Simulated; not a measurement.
# H6Cs2Be2, Hartree-Fock: a self-consistent calculation at fixed positions

Program: an electronic-structure code (development build), plane waves with its own PAW datasets. The cell is strained, with displaced atoms. It was generated, and needn't be a real material.

## Input

Lengths are in Å, energies in eV and positions fractional. Keys for the starting density, mixing and convergence are left out.

```yaml
crystal:
  lattice:
    - [5.340324, -0.013645, -0.039212]
    - [-0.015891, 6.100926, 0.005354]
    - [-2.593365, 0.013211, 7.648798]
  atoms:
    - { symbol: H, position: [0.914834, 0.255593, 0.64418] }
    - { symbol: H, position: [0.093197, 0.758523, 0.352784] }
    - { symbol: Cs, position: [0.177534, 0.777192, 0.77785] }
    - { symbol: Cs, position: [0.809601, 0.251585, 0.216291] }
    - { symbol: H, position: [0.728482, 0.473666, 0.822761] }
    - { symbol: H, position: [0.289849, 0.967925, 0.185744] }
    - { symbol: H, position: [0.277216, 0.540289, 0.174373] }
    - { symbol: H, position: [0.703509, 0.032562, 0.819879] }
    - { symbol: Be, position: [0.769271, 0.248182, 0.776093] }
    - { symbol: Be, position: [0.241833, 0.743482, 0.237112] }
kpoints:
  mp_grid: { grid: [2, 2, 2], shift: [0, 0, 0] }
magnetization:
  spin_polarized: false
scf:
  occupations: { method: cold, width: 0.2656 }
hamiltonian:
  pseudopotentials: { kind: paw }
  xc: hf
basis:
  ecutwfc: 420
```

## Result

The hybrid ran on the mesh above. Its free energy and density were then corrected to a 4×3×3 mesh, by adding the change that a PBE run showed between the two meshes.

- Free energy: -11487.1308 eV per cell, -1148.7131 eV per atom (its zero depends on the PAW datasets)
- Valence electrons: 28
- k-points at the start of the run: 8
- Spin: not polarised

Electrons near each atom are the smooth valence density's integral over a sphere (radii in Å: H 0.66, Cs 1.40, Be 1.31). The spheres may overlap, only waves up to 11 Å⁻¹ are summed, and the values aren't ionic charges.

| Atom | Electrons |
|---|---|
| H 1 | 0.68 |
| H 2 | 0.71 |
| Cs 3 | 6.66 |
| Cs 4 | 6.66 |
| H 5 | 0.69 |
| H 6 | 0.69 |
| H 7 | 0.73 |
| H 8 | 0.71 |
| Be 9 | 2.02 |
| Be 10 | 2.16 |

Long-wave Fourier components of the smooth valence density, as its integral over the cell times exp(-iG·r), in electrons:

| h k l | d, Å | Re | Im |
|---|---|---|---|
| 0 0 1 | 7.630 | 3.69 | 0.01 |
| 0 1 0 | 6.101 | 1.03 | 0.00 |
| 1 0 0 | 5.045 | 5.82 | 0.10 |
| 1 0 -1 | 5.036 | -4.12 | -0.17 |
| 0 1 1 | 4.769 | -6.15 | 0.68 |
| 0 1 -1 | 4.761 | 6.24 | -1.14 |
| 1 -1 0 | 3.896 | -11.7 | -1.01 |
| 1 -1 -1 | 3.894 | -4.38 | -0.64 |
| 1 1 0 | 3.880 | 11.8 | -0.53 |
| 1 1 -1 | 3.874 | 2.99 | -0.02 |
| 0 0 2 | 3.815 | -12.7 | -0.18 |
| 1 0 1 | 3.688 | 1.00 | 0.64 |
| 1 0 -2 | 3.678 | -3.85 | 0.10 |
| 0 1 2 | 3.237 | -4.02 | 0.18 |

This state isn't known to be the ground state.
